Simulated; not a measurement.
# Tb2O10Mn2C2, r2SCAN: a self-consistent calculation at fixed positions

Program: an electronic-structure code (development build), plane waves with its own PAW datasets. The cell is a known structure type with other elements put in, at an estimated volume. It was generated, and needn't be a real material.

## Input

Lengths are in Å, energies in eV and positions fractional. Keys for the starting density, mixing and convergence are left out.

```yaml
crystal:
  lattice:
    - [2.346597, 4.064424, 0.0]
    - [-2.346597, 4.064424, 0.0]
    - [0.0, 0.0, 9.588047]
  atoms:
    - { symbol: Tb, position: [0.0, 0.0, 0.0] }
    - { symbol: Tb, position: [0.0, 0.0, 0.5] }
    - { symbol: O, position: [0.3333, 0.3334, 0.435] }
    - { symbol: O, position: [0.6666, 0.6667, 0.935] }
    - { symbol: O, position: [0.3333, 0.3334, 0.065] }
    - { symbol: O, position: [0.6667, 0.6667, 0.565] }
    - { symbol: Mn, position: [0.3333, 0.3334, 0.25] }
    - { symbol: Mn, position: [0.6666, 0.6667, 0.75] }
    - { symbol: O, position: [0.811, 0.811, 0.25] }
    - { symbol: O, position: [0.189, 0.622, 0.75] }
    - { symbol: O, position: [0.378, 0.811, 0.25] }
    - { symbol: O, position: [0.189, 0.189, 0.75] }
    - { symbol: O, position: [0.811, 0.378, 0.25] }
    - { symbol: O, position: [0.622, 0.189, 0.75] }
    - { symbol: C, position: [0.6667, 0.6666, 0.25] }
    - { symbol: C, position: [0.3334, 0.3333, 0.75] }
kpoints:
  mp_grid: { grid: [5, 5, 2], shift: [0.0, 0.0, 0.5] }
magnetization:
  spin_polarized: false
scf:
  occupations: { method: cold, width: 0.1241 }
hamiltonian:
  pseudopotentials: { kind: paw }
  xc: r2scan
total_charge: -2
basis:
  ecutwfc: 500
```

## Result

- Free energy: -33876.3065 eV per cell, -2117.2692 eV per atom (its zero depends on the PAW datasets)
- Energy extrapolated to zero smearing: -33876.2821 eV per cell
- Valence electrons: 138
- k-points at the start of the run: 25
- Spin: not polarised

Electrons near each atom are the smooth valence density's integral over a sphere (radii in Å: Tb 1.40, O 0.95, Mn 1.40, C 1.06). The spheres may overlap, only waves up to 11 Å⁻¹ are summed, and the values aren't ionic charges.

| Atom | Electrons |
|---|---|
| Tb 1 | 16.69 |
| Tb 2 | 16.69 |
| O 3 | 5.71 |
| O 4 | 5.72 |
| O 5 | 5.72 |
| O 6 | 5.71 |
| Mn 7 | 15.44 |
| Mn 8 | 15.44 |
| O 9 | 6.23 |
| O 10 | 6.23 |
| O 11 | 6.23 |
| O 12 | 6.23 |
| O 13 | 6.23 |
| O 14 | 6.23 |
| C 15 | 7.59 |
| C 16 | 7.59 |

Long-wave Fourier components of the smooth valence density, as its integral over the cell times exp(-iG·r), in electrons:

| h k l | d, Å | Re | Im |
|---|---|---|---|
| 0 0 2 | 4.794 | -18.3 | 0.00 |
| 0 1 0 | 4.064 | 3.02 | 0.01 |
| 1 0 0 | 4.064 | 3.02 | 0.00 |
| 1 1 0 | 4.064 | 3.03 | 0.00 |
| 0 1 1 | 3.742 | -11.2 | 0.01 |
| 0 1 -1 | 3.742 | 11.2 | -0.01 |
| 1 0 1 | 3.742 | -11.2 | -0.01 |
| 1 0 -1 | 3.742 | 11.2 | 0.01 |
| 1 1 1 | 3.742 | 11.2 | 0.00 |
| 1 1 -1 | 3.742 | -11.2 | 0.00 |
| 0 1 2 | 3.100 | 29.9 | 0.00 |
| 0 1 -2 | 3.100 | 29.9 | 0.00 |
| 1 0 2 | 3.100 | 29.9 | 0.00 |
| 1 0 -2 | 3.100 | 29.9 | 0.00 |

This state isn't known to be the ground state.
